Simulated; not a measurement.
# NdO3Pb, PBEsol +U: a self-consistent calculation at fixed positions

Program: an electronic-structure code (development build), plane waves with its own PAW datasets. The cell is a known structure type with other elements put in, then strained and with its atoms displaced. It was generated, and needn't be a real material.

## Input

Lengths are in Å, energies in eV and positions fractional. Keys for the starting density, mixing and convergence are left out.

```yaml
crystal:
  lattice:
    - [4.074766, 0.012807, -0.01044]
    - [0.012807, 4.082136, -0.014344]
    - [-0.01044, -0.014344, 4.098647]
  atoms:
    - { symbol: Nd, position: [0.966563, 0.031016, 0.030633], spin: 3.0 }
    - { symbol: O, position: [0.498234, 0.446866, 0.007493], spin: 0.0 }
    - { symbol: O, position: [0.992073, 0.485723, 0.485824], spin: 0.0 }
    - { symbol: O, position: [0.505814, 0.998079, 0.558532], spin: 0.0 }
    - { symbol: Pb, position: [0.476439, 0.487732, 0.501938], spin: 0.0 }
kpoints:
  mp_grid: { grid: [5, 5, 5], shift: [0.5, 0.5, 0.5] }
magnetization:
  spin_polarized: true
scf:
  occupations: { method: cold, width: 0.1021 }
hamiltonian:
  pseudopotentials: { kind: paw }
  xc: pbesol
  hubbard:
    projectors: all-electron-ortho-atomic
    sites: [{ species: Nd, l: f, u: 3.15, j: 0.85 }]
    double_counting: amf
basis:
  ecutwfc: 420
```

## Result

- Free energy: -20676.0154 eV per cell, -4135.2031 eV per atom (its zero depends on the PAW datasets)
- Energy extrapolated to zero smearing: -20676.0157 eV per cell
- Valence electrons: 46
- k-points at the start of the run: 63
- Spin: collinear
- Total spin moment of the cell: about 0.1 μB

Electrons near each atom are the smooth valence density's integral over a sphere (radii in Å: Nd 1.40, O 0.95, Pb 1.40). The spheres may overlap, only waves up to 11 Å⁻¹ are summed, and the values aren't ionic charges. The spin moments are the program's own, from other spheres that don't overlap.

| Atom | Electrons | Spin moment, μB |
|---|---|---|
| Nd 1 | 11.60 | 0.17 |
| O 2 | 5.74 | 0.00 |
| O 3 | 5.75 | 0.00 |
| O 4 | 5.72 | 0.00 |
| Pb 5 | 12.81 | 0.00 |

Eigenvalues of the Hubbard occupation matrices (spin up; spin down):

- Nd 1 4f: 0.00 0.00 0.01 0.01 0.01 0.99 0.99; 0.00 0.00 0.01 0.01 0.01 0.82 0.99

Long-wave Fourier components of the smooth valence density, as its integral over the cell times exp(-iG·r), in electrons:

| h k l | d, Å | Re | Im |
|---|---|---|---|
| 0 0 1 | 4.098 | -5.54 | -0.46 |
| 0 1 0 | 4.082 | -5.56 | -4.62 |
| 1 0 0 | 4.075 | -5.83 | 0.89 |
| 0 1 -1 | 2.902 | 9.85 | -2.71 |
| 1 0 -1 | 2.897 | 8.37 | 5.04 |
| 1 1 0 | 2.893 | 8.81 | 2.68 |
| 1 0 1 | 2.882 | 8.77 | -1.12 |
| 0 1 1 | 2.882 | 9.04 | -0.91 |
| 1 -1 0 | 2.875 | 8.38 | 2.04 |
| 1 1 -1 | 2.373 | 9.85 | 2.54 |
| 1 -1 1 | 2.355 | 9.54 | -2.00 |
| 1 1 1 | 2.354 | 9.71 | -1.51 |
| 1 -1 -1 | 2.352 | 9.03 | 1.85 |
| 0 0 2 | 2.049 | 16.4 | -3.27 |

This state isn't known to be the ground state. An open f shell has many self-consistent states, and a run often ends in a higher one.
